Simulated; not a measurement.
# Rh3Pa, r2SCAN: a self-consistent calculation at fixed positions

Program: an electronic-structure code (development build), plane waves with its own PAW datasets. The cell is strained, with displaced atoms. It was generated, and needn't be a real material.

## Input

Lengths are in Å, energies in eV and positions fractional. Keys for the starting density, mixing and convergence are left out.

```yaml
crystal:
  lattice:
    - [4.017097, 0.022312, -0.009576]
    - [0.022312, 4.078443, 0.00605]
    - [-0.009576, 0.00605, 4.086492]
  atoms:
    - { symbol: Rh, position: [0.972865, 0.525969, 0.442375] }
    - { symbol: Rh, position: [0.468425, 0.962406, 0.45763] }
    - { symbol: Rh, position: [0.482277, 0.537306, 0.090297] }
    - { symbol: Pa, position: [0.963326, 0.966588, 0.969007] }
kpoints:
  mp_grid: { grid: [5, 5, 5], shift: [0.5, 0.0, 0.5] }
magnetization:
  spin_polarized: false
scf:
  occupations: { method: fermi_dirac }
  lower_state_search: "off"
hamiltonian:
  pseudopotentials: { kind: paw }
  xc: r2scan
basis:
  ecutwfc: 500
```

## Result

- Free energy: -32904.9912 eV per cell, -8226.2478 eV per atom (its zero depends on the PAW datasets)
- Energy extrapolated to zero smearing: -32904.9280 eV per cell
- Valence electrons: 64
- k-points at the start of the run: 63
- Spin: not polarised

Electrons near each atom are the smooth valence density's integral over a sphere (radii in Å: Rh 1.40, Pa 1.40). The spheres may overlap, only waves up to 11 Å⁻¹ are summed, and the values aren't ionic charges.

| Atom | Electrons |
|---|---|
| Rh 1 | 16.66 |
| Rh 2 | 16.66 |
| Rh 3 | 16.81 |
| Pa 4 | 9.96 |

Long-wave Fourier components of the smooth valence density, as its integral over the cell times exp(-iG·r), in electrons:

| h k l | d, Å | Re | Im |
|---|---|---|---|
| 0 0 1 | 4.086 | -6.76 | -13.8 |
| 0 1 0 | 4.078 | -5.87 | 9.82 |
| 1 0 0 | 4.017 | -5.95 | -0.17 |
| 0 1 1 | 2.891 | -2.17 | 6.23 |
| 0 1 -1 | 2.882 | -6.89 | -8.10 |
| 1 1 0 | 2.878 | -5.60 | -3.83 |
| 1 0 -1 | 2.872 | -3.63 | -4.99 |
| 1 0 1 | 2.858 | -5.04 | 5.60 |
| 1 -1 0 | 2.846 | -6.07 | 0.54 |
| 1 1 -1 | 2.354 | 26.2 | 2.70 |
| 1 1 1 | 2.351 | 22.7 | 4.63 |
| 1 -1 -1 | 2.341 | 23.9 | 3.40 |
| 1 -1 1 | 2.329 | 24.9 | 5.92 |
| 0 0 2 | 2.043 | 15.5 | 2.40 |

This state isn't known to be the ground state.
